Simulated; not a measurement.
# Lu2PdO3, revPBE +U with spin-orbit coupling: a self-consistent calculation at fixed positions

Program: an electronic-structure code (development build), plane waves with its own PAW datasets. The cell is a known structure type with other elements put in, then strained and with its atoms displaced. It was generated, and needn't be a real material.

## Input

Lengths are in Å, energies in eV and positions fractional. Keys for the starting density, mixing and convergence are left out.

```yaml
crystal:
  lattice:
    - [-0.029861, -0.041086, 3.638278]
    - [-0.091968, -3.71305, 0.043697]
    - [6.234787, 2.027361, -1.892887]
  atoms:
    - { symbol: Lu, position: [0.39654, 0.354409, 0.713002] }
    - { symbol: Lu, position: [0.6507, 0.691341, 0.29171] }
    - { symbol: Pd, position: [0.003545, 0.952589, 0.008228], spin: 1, spin_axis: [0.91367, 0.2971, -0.27739] }
    - { symbol: O, position: [0.027598, 0.480224, 0.987285] }
    - { symbol: O, position: [0.176345, 0.13746, 0.313535] }
    - { symbol: O, position: [0.829406, 0.804688, 0.687445] }
kpoints:
  mp_grid: { grid: [5, 5, 3], shift: [0.0, 0.5, 0.5] }
magnetization:
  noncollinear: true
  spin_orbit: true
scf:
  occupations: { method: fermi_dirac }
hamiltonian:
  pseudopotentials: { kind: paw_fr }
  xc: revpbe
  hubbard:
    projectors: all-electron-ortho-atomic
    sites: [{ species: Pd, l: d, u_eff: 3.81 }]
basis:
  ecutwfc: 420
```

## Result

- Free energy: -38202.6004 eV per cell, -6367.1001 eV per atom (its zero depends on the PAW datasets)
- Energy extrapolated to zero smearing: -38202.5569 eV per cell
- Valence electrons: 86
- k-points at the start of the run: 75
- Spin: spinor wavefunctions
- Total spin moment of the cell: about (0.0, 0.0, 0.0) μB

Electrons near each atom are the smooth valence density's integral over a sphere (radii in Å: Lu 1.40, Pd 1.40, O 0.95). The spheres may overlap, only waves up to 11 Å⁻¹ are summed, and the values aren't ionic charges. The spin moments are the program's own, under a smooth weight round each atom that overlaps its neighbours', so an atom can show some of a neighbour's spin and they needn't add up to the total.

| Atom | Electrons | Spin moment (x, y, z), μB |
|---|---|---|
| Lu 1 | 22.79 | 0.00, 0.00, 0.00 |
| Lu 2 | 22.80 | 0.00, 0.00, 0.00 |
| Pd 3 | 18.70 | 0.02, 0.01, -0.01 |
| O 4 | 5.92 | 0.01, 0.00, 0.00 |
| O 5 | 5.70 | 0.00, 0.00, 0.00 |
| O 6 | 5.65 | 0.00, 0.00, 0.00 |

Eigenvalues of the Hubbard occupation matrices (spin and orbital together):

- Pd 3 4d: 0.60 0.62 0.89 0.90 0.97 0.97 0.97 0.97 0.98 0.98

Long-wave Fourier components of the smooth valence density, as its integral over the cell times exp(-iG·r), in electrons:

| h k l | d, Å | Re | Im |
|---|---|---|---|
| 0 0 1 | 6.168 | 6.38 | -0.20 |
| 0 1 -1 | 3.601 | -13.7 | 8.93 |
| 0 1 0 | 3.505 | -5.57 | 6.70 |
| 1 0 -1 | 3.504 | 4.43 | 1.67 |
| 1 0 0 | 3.474 | -3.62 | 2.67 |
| 0 0 2 | 3.084 | -20.6 | 0.43 |
| 0 1 -2 | 2.824 | 25.6 | -0.26 |
| 1 0 -2 | 2.746 | 37.4 | -4.10 |
| 1 0 1 | 2.703 | 33.9 | -5.51 |
| 0 1 1 | 2.690 | 28.8 | -4.65 |
| 1 1 -1 | 2.627 | 43.9 | -3.47 |
| 1 -1 0 | 2.568 | 43.6 | -3.68 |
| 1 1 -2 | 2.458 | -2.60 | 5.70 |
| 1 -1 1 | 2.390 | 2.29 | -1.91 |

This state isn't known to be the ground state.
